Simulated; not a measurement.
# Bi4Pt4S4, r2SCAN: a self-consistent calculation at fixed positions

Program: an electronic-structure code (development build), plane waves with its own PAW datasets. The cell is a known structure type with other elements put in, then strained and with its atoms displaced. It was generated, and needn't be a real material.

## Input

Lengths are in Å, energies in eV and positions fractional. Keys for the starting density, mixing and convergence are left out.

```yaml
crystal:
  lattice:
    - [7.518298, 0.007517, -0.103163]
    - [0.009019, 8.770906, -0.056598]
    - [-0.050484, -0.023085, 3.749136]
  atoms:
    - { symbol: Bi, position: [0.136401, 0.122064, 0.247587] }
    - { symbol: Bi, position: [0.877358, 0.863621, 0.764567] }
    - { symbol: Bi, position: [0.634416, 0.388784, 0.258457] }
    - { symbol: Bi, position: [0.366524, 0.627815, 0.784397] }
    - { symbol: Pt, position: [0.467236, 0.82616, 0.262733] }
    - { symbol: Pt, position: [0.505592, 0.186618, 0.730489] }
    - { symbol: Pt, position: [0.975371, 0.669285, 0.242848] }
    - { symbol: Pt, position: [0.026183, 0.30064, 0.743106] }
    - { symbol: S, position: [0.839085, 0.036504, 0.208571] }
    - { symbol: S, position: [0.166009, 0.961569, 0.744912] }
    - { symbol: S, position: [0.332576, 0.473486, 0.285572] }
    - { symbol: S, position: [0.674582, 0.544552, 0.745112] }
kpoints:
  mp_grid: { grid: [3, 2, 5], shift: [0.0, 0.0, 0.5] }
magnetization:
  spin_polarized: false
scf:
  occupations: { method: fermi_dirac }
  lower_state_search: "off"
hamiltonian:
  pseudopotentials: { kind: paw }
  xc: r2scan
basis:
  ecutwfc: 500
```

## Result

- Free energy: -103399.5529 eV per cell, -8616.6294 eV per atom (its zero depends on the PAW datasets)
- Energy extrapolated to zero smearing: -103399.4432 eV per cell
- Valence electrons: 156
- k-points at the start of the run: 16
- Spin: not polarised

Electrons near each atom are the smooth valence density's integral over a sphere (radii in Å: Bi 1.40, Pt 1.40, S 1.32). The spheres may overlap, only waves up to 11 Å⁻¹ are summed, and the values aren't ionic charges.

| Atom | Electrons |
|---|---|
| Bi 1 | 13.30 |
| Bi 2 | 13.24 |
| Bi 3 | 13.20 |
| Bi 4 | 13.23 |
| Pt 5 | 16.93 |
| Pt 6 | 16.85 |
| Pt 7 | 16.97 |
| Pt 8 | 17.00 |
| S 9 | 5.72 |
| S 10 | 5.80 |
| S 11 | 5.78 |
| S 12 | 5.77 |

Long-wave Fourier components of the smooth valence density, as its integral over the cell times exp(-iG·r), in electrons:

| h k l | d, Å | Re | Im |
|---|---|---|---|
| 0 1 0 | 8.770 | -0.31 | 0.69 |
| 1 0 0 | 7.516 | 0.89 | -3.65 |
| 1 1 0 | 5.712 | 5.60 | -3.52 |
| 1 -1 0 | 5.702 | 8.73 | -3.30 |
| 0 2 0 | 4.385 | -22.4 | -3.16 |
| 1 2 0 | 3.791 | -19.3 | -1.55 |
| 1 -2 0 | 3.785 | 15.2 | 5.41 |
| 2 0 0 | 3.758 | 39.1 | 4.41 |
| 0 0 1 | 3.748 | -0.12 | -0.12 |
| 0 1 -1 | 3.462 | -16.6 | 2.16 |
| 2 1 0 | 3.457 | -33.1 | 0.05 |
| 2 -1 0 | 3.452 | 36.8 | 2.65 |
| 0 1 1 | 3.431 | 16.6 | 5.05 |
| 1 0 -1 | 3.391 | 1.99 | -0.18 |

This state isn't known to be the ground state.
